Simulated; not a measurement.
# Hf2F2Bi2, a composed functional: a self-consistent calculation at fixed positions

Program: an electronic-structure code (development build), plane waves with its own PAW datasets. The cell is a known structure type with other elements put in, at an estimated volume. It was generated, and needn't be a real material.

## Input

Lengths are in Å, energies in eV and positions fractional. Keys for the starting density, mixing and convergence are left out.

```yaml
crystal:
  lattice:
    - [3.743194, 0.0, 0.0]
    - [0.0, 3.743194, 0.0]
    - [0.0, 0.0, 8.221486]
  atoms:
    - { symbol: Hf, position: [0.0, 0.5, 0.241] }
    - { symbol: Hf, position: [0.5, 0.0, 0.759] }
    - { symbol: F, position: [0.0, 0.5, 0.62] }
    - { symbol: F, position: [0.5, 0.0, 0.38] }
    - { symbol: Bi, position: [0.0, 0.0, 0.0] }
    - { symbol: Bi, position: [0.5, 0.5, 0.0] }
kpoints:
  mp_grid: { grid: [5, 5, 3], shift: [0.0, 0.0, 0.5] }
magnetization:
  spin_polarized: false
scf:
  occupations: { method: fermi_dirac }
  lower_state_search: "off"
hamiltonian:
  pseudopotentials: { kind: paw }
  xc:
    exchange: { pbe: { weight: 1.0, kappa: 0.622, mu: 0.1176 } }
    correlation: pbe
basis:
  ecutwfc: 420
```

## Result

- Free energy: -57157.3718 eV per cell, -9526.2286 eV per atom (its zero depends on the PAW datasets)
- Energy extrapolated to zero smearing: -57157.2959 eV per cell
- Valence electrons: 96
- k-points at the start of the run: 12
- Spin: not polarised

Electrons near each atom are the smooth valence density's integral over a sphere (radii in Å: Hf 1.40, F 0.96, Bi 1.40). The spheres may overlap, only waves up to 11 Å⁻¹ are summed, and the values aren't ionic charges.

| Atom | Electrons |
|---|---|
| Hf 1 | 24.09 |
| Hf 2 | 24.09 |
| F 3 | 6.57 |
| F 4 | 6.57 |
| Bi 5 | 13.74 |
| Bi 6 | 13.74 |

Long-wave Fourier components of the smooth valence density, as its integral over the cell times exp(-iG·r), in electrons:

| h k l | d, Å | Re | Im |
|---|---|---|---|
| 0 0 1 | 8.222 | 20.0 | 0.00 |
| 0 0 2 | 4.111 | -19.2 | 0.00 |
| 0 1 1 | 3.407 | 0.00 | 29.5 |
| 0 1 -1 | 3.407 | 0.00 | -29.5 |
| 1 0 1 | 3.407 | 0.00 | -29.5 |
| 1 0 -1 | 3.407 | 0.00 | 29.5 |
| 0 1 2 | 2.768 | 0.00 | 14.5 |
| 0 1 -2 | 2.768 | 0.00 | -14.5 |
| 1 0 2 | 2.768 | 0.00 | -14.5 |
| 1 0 -2 | 2.768 | 0.00 | 14.5 |
| 0 0 3 | 2.740 | 14.6 | 0.00 |
| 1 1 0 | 2.647 | -28.3 | 0.00 |
| 1 -1 0 | 2.647 | -28.3 | 0.00 |
| 1 1 1 | 2.519 | 18.1 | 0.00 |

This state isn't known to be the ground state.
